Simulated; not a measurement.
# CoBr2, PBE: a self-consistent calculation at fixed positions

Program: an electronic-structure code (development build), plane waves with its own PAW datasets. The cell is strained, with displaced atoms. It was generated, and needn't be a real material.

## Input

Lengths are in Å, energies in eV and positions fractional. Keys for the starting density, mixing and convergence are left out.

```yaml
crystal:
  lattice:
    - [1.770325, 3.172942, 0.103678]
    - [-1.988174, 3.298717, 0.095241]
    - [0.014032, 0.190994, 6.116935]
  atoms:
    - { symbol: Co, position: [0.006711, 0.874371, 0.006756] }
    - { symbol: Br, position: [0.437785, 0.303568, 0.269229] }
    - { symbol: Br, position: [0.67363, 0.648601, 0.727855] }
kpoints:
  mp_grid: { grid: [6, 5, 3], shift: [0.5, 0.5, 0.0] }
magnetization:
  spin_polarized: false
scf:
  occupations: { method: fermi_dirac }
  lower_state_search: "off"
hamiltonian:
  pseudopotentials: { kind: paw }
  xc: pbe
basis:
  ecutwfc: 420
```

## Result

- Free energy: -10692.1136 eV per cell, -3564.0379 eV per atom (its zero depends on the PAW datasets)
- Energy extrapolated to zero smearing: -10692.0019 eV per cell
- Valence electrons: 31
- k-points at the start of the run: 45
- Spin: not polarised

Electrons near each atom are the smooth valence density's integral over a sphere (radii in Å: Co 1.39, Br 1.40). The spheres may overlap, only waves up to 11 Å⁻¹ are summed, and the values aren't ionic charges.

| Atom | Electrons |
|---|---|
| Co 1 | 16.11 |
| Br 2 | 6.03 |
| Br 3 | 5.98 |

Long-wave Fourier components of the smooth valence density, as the integral over the cell of the density times exp(-iG·r), in electrons:

| h k l | d, Å | Re | Im |
|---|---|---|---|
| 0 0 1 | 6.108 | 14.1 | -0.67 |
| 0 1 0 | 3.343 | 6.12 | 8.85 |
| 1 1 0 | 3.226 | 7.88 | 9.09 |
| 1 0 0 | 3.152 | 8.53 | 1.03 |
| 0 0 2 | 3.054 | 6.90 | -1.19 |
| 0 1 1 | 2.964 | 4.63 | 7.80 |
| 1 1 1 | 2.929 | 14.6 | 7.04 |
| 0 1 -1 | 2.901 | 13.1 | 9.80 |
| 1 0 1 | 2.844 | 9.40 | -0.03 |
| 1 1 -1 | 2.782 | 4.06 | 9.55 |
| 1 0 -1 | 2.760 | 15.3 | -1.25 |
| 1 1 2 | 2.290 | 8.46 | 6.58 |
| 0 1 2 | 2.284 | 9.95 | 7.23 |
| 1 0 2 | 2.235 | 12.6 | -2.07 |

This state isn't known to be the ground state. Spin polarisation was switched off, and a magnetic state may lie much lower.
